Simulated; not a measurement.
# K4Ge2As4, PBEsol with spin-orbit coupling: a self-consistent calculation at fixed positions

Program: an electronic-structure code (development build), plane waves with its own PAW datasets. The cell is strained, with displaced atoms. It was generated, and needn't be a real material.

## Input

Lengths are in Å, energies in eV and positions fractional. Keys for the starting density, mixing and convergence are left out.

```yaml
crystal:
  lattice:
    - [0.045035, 0.017085, 6.536597]
    - [6.520606, -3.431359, 3.304839]
    - [6.560919, 3.592777, -3.213421]
  atoms:
    - { symbol: K, position: [0.334699, 0.010702, 0.701216] }
    - { symbol: K, position: [0.684941, 0.968687, 0.32389] }
    - { symbol: K, position: [0.157869, 0.683934, 0.019732] }
    - { symbol: K, position: [0.841535, 0.310562, 0.984947] }
    - { symbol: Ge, position: [0.235018, 0.499939, 0.505748] }
    - { symbol: Ge, position: [0.750416, 0.498391, 0.510076] }
    - { symbol: As, position: [0.302125, 0.793146, 0.421879] }
    - { symbol: As, position: [0.691209, 0.218911, 0.571665] }
    - { symbol: As, position: [0.173563, 0.422535, 0.761543] }
    - { symbol: As, position: [0.809132, 0.588655, 0.213545] }
kpoints:
  mp_grid: { grid: [4, 3, 3], shift: [0.5, 0.5, 0.5] }
magnetization:
  noncollinear: true
  spin_orbit: true
scf:
  occupations: { method: fermi_dirac, width: 0.0371 }
hamiltonian:
  pseudopotentials: { kind: paw_fr }
  xc: pbesol
basis:
  ecutwfc: 420
```

## Result

- Free energy: -33827.3504 eV per cell, -3382.7350 eV per atom (its zero depends on the PAW datasets)
- Energy extrapolated to zero smearing: -33827.3504 eV per cell
- Valence electrons: 124
- k-points at the start of the run: 18
- Spin: spinor wavefunctions, with every site's spin moment under 0.01 μB

Electrons near each atom are the smooth valence density's integral over a sphere (radii in Å: K 1.40, Ge 1.40, As 1.40). The spheres may overlap, only waves up to 11 Å⁻¹ are summed, and the values aren't ionic charges.

| Atom | Electrons |
|---|---|
| K 1 | 7.84 |
| K 2 | 7.84 |
| K 3 | 7.82 |
| K 4 | 7.82 |
| Ge 5 | 13.16 |
| Ge 6 | 13.11 |
| As 7 | 14.06 |
| As 8 | 14.08 |
| As 9 | 14.28 |
| As 10 | 14.10 |

Long-wave Fourier components of the smooth valence density, as its integral over the cell times exp(-iG·r), in electrons:

| h k l | d, Å | Re | Im |
|---|---|---|---|
| 0 1 1 | 6.539 | 33.6 | -0.73 |
| 0 0 1 | 6.263 | -36.0 | 1.27 |
| 0 1 0 | 6.136 | -33.2 | 1.34 |
| 1 1 0 | 5.879 | -0.50 | -0.74 |
| 1 0 -1 | 5.815 | -4.09 | 0.49 |
| 1 0 0 | 4.802 | 4.24 | 0.84 |
| 1 1 -1 | 4.778 | -1.48 | -0.56 |
| 1 1 1 | 3.921 | -18.6 | -2.53 |
| 1 0 -2 | 3.870 | -17.3 | 3.47 |
| 1 2 0 | 3.846 | 21.0 | -2.27 |
| 1 -1 -1 | 3.822 | 22.7 | 1.53 |
| 0 1 2 | 3.747 | -25.4 | 5.62 |
| 0 2 1 | 3.666 | -26.4 | -0.79 |
| 1 2 1 | 3.650 | -3.31 | 0.28 |

This state isn't known to be the ground state.
